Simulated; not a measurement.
# Ag2YIn, PBE: a self-consistent calculation at fixed positions

Program: an electronic-structure code (development build), plane waves with its own PAW datasets. The cell is strained, with displaced atoms. It was generated, and needn't be a real material.

## Input

Lengths are in Å, energies in eV and positions fractional. Keys for the starting density, mixing and convergence are left out.

```yaml
crystal:
  lattice:
    - [-0.047978, 3.563821, 3.573954]
    - [3.391834, 0.045488, 3.480488]
    - [3.376665, 3.455186, 0.060658]
  atoms:
    - { symbol: Ag, position: [0.264124, 0.244078, 0.246019] }
    - { symbol: Ag, position: [0.717787, 0.80311, 0.743045] }
    - { symbol: "Y", position: [0.528916, 0.481648, 0.504129] }
    - { symbol: In, position: [0.003953, 0.027529, 0.993919] }
kpoints:
  mp_grid: { grid: [5, 5, 5], shift: [0.5, 0.0, 0.5] }
magnetization:
  spin_polarized: false
scf:
  occupations: { method: fermi_dirac }
  lower_state_search: "off"
hamiltonian:
  pseudopotentials: { kind: paw }
  xc: pbe
basis:
  ecutwfc: 420
```

## Result

- Free energy: -24628.8816 eV per cell, -6157.2204 eV per atom (its zero depends on the PAW datasets)
- Energy extrapolated to zero smearing: -24628.8546 eV per cell
- Valence electrons: 62
- k-points at the start of the run: 63
- Spin: not polarised

Electrons near each atom are the smooth valence density's integral over a sphere (radii in Å: Ag 1.40, Y 1.40, In 1.40). The spheres may overlap, only waves up to 11 Å⁻¹ are summed, and the values aren't ionic charges.

| Atom | Electrons |
|---|---|
| Ag 1 | 18.15 |
| Ag 2 | 18.17 |
| Y 3 | 8.94 |
| In 4 | 11.50 |

Long-wave Fourier components of the smooth valence density, as the integral over the cell of the density times exp(-iG·r), in electrons:

| h k l | d, Å | Re | Im |
|---|---|---|---|
| 1 0 0 | 4.094 | -1.82 | 0.80 |
| 1 1 1 | 4.018 | 1.43 | -0.79 |
| 0 1 0 | 3.952 | 7.77 | -3.22 |
| 0 0 1 | 3.929 | 2.16 | 0.52 |
| 1 1 0 | 3.494 | -13.2 | 0.46 |
| 1 0 1 | 3.484 | -12.9 | -3.68 |
| 0 1 1 | 3.408 | -12.6 | 2.50 |
| 2 1 1 | 2.523 | 31.9 | -2.29 |
| 1 -1 0 | 2.458 | 29.6 | 3.84 |
| 1 0 -1 | 2.451 | 31.0 | -0.53 |
| 1 2 1 | 2.429 | 29.7 | -6.08 |
| 0 1 -1 | 2.415 | 29.8 | -4.45 |
| 1 1 2 | 2.414 | 30.7 | -1.66 |
| 2 1 0 | 2.136 | 3.78 | -0.41 |

This state isn't known to be the ground state.
